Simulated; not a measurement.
# S8Se2Ni2, a composed functional: a self-consistent calculation at fixed positions

Program: an electronic-structure code (development build), plane waves with its own PAW datasets. The cell is a known structure type with other elements put in, then strained and with its atoms displaced. It was generated, and needn't be a real material.

## Input

Lengths are in Å, energies in eV and positions fractional. Keys for the starting density, mixing and convergence are left out.

```yaml
crystal:
  lattice:
    - [3.26717, 4.876797, -0.001057]
    - [3.268829, -4.877906, -0.000916]
    - [0.002318, 0.00011, -7.66695]
  atoms:
    - { symbol: S, position: [0.71275, 0.766829, 0.747309] }
    - { symbol: S, position: [0.280089, 0.230659, 0.240348] }
    - { symbol: S, position: [0.775222, 0.712208, 0.250398] }
    - { symbol: S, position: [0.234536, 0.285616, 0.749062] }
    - { symbol: S, position: [0.244086, 0.749106, 0.977166] }
    - { symbol: S, position: [0.748373, 0.243656, 0.475744] }
    - { symbol: S, position: [0.758394, 0.240575, 0.020766] }
    - { symbol: S, position: [0.245933, 0.760063, 0.521054] }
    - { symbol: Se, position: [0.343275, 0.648626, 0.744676] }
    - { symbol: Se, position: [0.65023, 0.356971, 0.242705] }
    - { symbol: Ni, position: [0.012038, 0.999451, 0.999407] }
    - { symbol: Ni, position: [0.999057, 0.998055, 0.503834] }
kpoints:
  mp_grid: { grid: [4, 4, 3], shift: [0.5, 0.5, 0.0] }
magnetization:
  spin_polarized: false
scf:
  occupations: { method: fermi_dirac }
  lower_state_search: "off"
hamiltonian:
  pseudopotentials: { kind: paw }
  xc:
    exchange: { pbe: { weight: 1.0, kappa: 1.262, mu: 0.1814 } }
    correlation: lda
basis:
  ecutwfc: 420
```

## Result

- Free energy: -29991.2317 eV per cell, -2499.2693 eV per atom (its zero depends on the PAW datasets)
- Energy extrapolated to zero smearing: -29991.0940 eV per cell
- Valence electrons: 116
- k-points at the start of the run: 24
- Spin: not polarised

Electrons near each atom are the smooth valence density's integral over a sphere (radii in Å: S 1.32, Se 1.40, Ni 1.38). The spheres may overlap, only waves up to 11 Å⁻¹ are summed, and the values aren't ionic charges.

| Atom | Electrons |
|---|---|
| S 1 | 5.56 |
| S 2 | 5.57 |
| S 3 | 5.70 |
| S 4 | 5.62 |
| S 5 | 5.52 |
| S 6 | 5.46 |
| S 7 | 5.52 |
| S 8 | 5.57 |
| Se 9 | 16.43 |
| Se 10 | 16.42 |
| Ni 11 | 17.35 |
| Ni 12 | 17.32 |

Long-wave Fourier components of the smooth valence density, as its integral over the cell times exp(-iG·r), in electrons:

| h k l | d, Å | Re | Im |
|---|---|---|---|
| 0 0 1 | 7.667 | 0.38 | 0.46 |
| 0 1 0 | 5.431 | 15.3 | 0.52 |
| 1 0 0 | 5.429 | 16.4 | -1.50 |
| 1 -1 0 | 4.877 | 22.6 | -1.77 |
| 0 1 1 | 4.433 | -23.1 | -0.50 |
| 1 0 1 | 4.432 | 23.7 | -0.28 |
| 0 1 -1 | 4.431 | 22.6 | -2.01 |
| 1 0 -1 | 4.430 | -23.4 | -1.16 |
| 1 -1 1 | 4.115 | -28.7 | -2.00 |
| 1 -1 -1 | 4.115 | 28.9 | -1.24 |
| 0 0 2 | 3.833 | 5.27 | -2.90 |
| 1 1 0 | 3.268 | 50.2 | -0.57 |
| 0 1 2 | 3.132 | 41.8 | 0.34 |
| 1 0 2 | 3.132 | 40.8 | -0.21 |

This state isn't known to be the ground state.
